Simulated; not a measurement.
# ScPd, PBE +U: a self-consistent calculation at fixed positions

Program: an electronic-structure code (development build), plane waves with its own PAW datasets. The cell is a known structure type with other elements put in, then strained and with its atoms displaced. It was generated, and needn't be a real material.

## Input

Lengths are in Å, energies in eV and positions fractional. Keys for the starting density, mixing and convergence are left out.

```yaml
crystal:
  lattice:
    - [3.335517, 0.041457, -0.015057]
    - [0.041457, 3.39444, -0.007771]
    - [-0.015057, -0.007771, 3.22508]
  atoms:
    - { symbol: Sc, position: [0.499627, 0.475277, 0.479737] }
    - { symbol: Pd, position: [0.023357, 0.996714, 0.989183] }
kpoints:
  mp_grid: { grid: [5, 5, 6], shift: [0.0, 0.5, 0.5] }
magnetization:
  spin_polarized: false
scf:
  occupations: { method: cold, width: 0.0116 }
  lower_state_search: "off"
hamiltonian:
  pseudopotentials: { kind: paw }
  xc: pbe
  hubbard:
    projectors: all-electron-ortho-atomic
    sites: [{ species: Pd, l: d, u_eff: 1.05 }]
basis:
  ecutwfc: 420
```

## Result

- Free energy: -9110.0400 eV per cell, -4555.0200 eV per atom (its zero depends on the PAW datasets)
- Energy extrapolated to zero smearing: -9110.0401 eV per cell
- Valence electrons: 29
- k-points at the start of the run: 75
- Spin: not polarised

Electrons near each atom are the smooth valence density's integral over a sphere (radii in Å: Sc 1.40, Pd 1.40). The spheres may overlap, only waves up to 11 Å⁻¹ are summed, and the values aren't ionic charges.

| Atom | Electrons |
|---|---|
| Sc 1 | 9.55 |
| Pd 2 | 17.36 |

Eigenvalues of the Hubbard occupation matrices (for one spin):

- Pd 2 4d: 0.93 0.93 0.94 0.94 0.94

Long-wave Fourier components of the smooth valence density, as its integral over the cell times exp(-iG·r), in electrons:

| h k l | d, Å | Re | Im |
|---|---|---|---|
| 0 1 0 | 3.394 | 5.90 | -0.82 |
| 1 0 0 | 3.335 | 5.66 | -1.88 |
| 0 0 1 | 3.225 | 5.71 | -0.01 |
| 1 1 0 | 2.408 | 14.3 | -0.39 |
| 1 -1 0 | 2.350 | 13.9 | -2.28 |
| 0 1 -1 | 2.343 | 14.0 | -0.29 |
| 0 1 1 | 2.333 | 13.7 | 2.17 |
| 1 0 -1 | 2.329 | 13.7 | -2.54 |
| 1 0 1 | 2.308 | 13.7 | -0.08 |
| 1 1 -1 | 1.939 | 2.91 | -1.46 |
| 1 1 1 | 1.921 | 3.13 | -1.48 |
| 1 -1 -1 | 1.902 | 2.90 | -0.52 |
| 1 -1 1 | 1.896 | 2.90 | -0.57 |
| 0 2 0 | 1.697 | 8.50 | 1.17 |

This state isn't known to be the ground state.
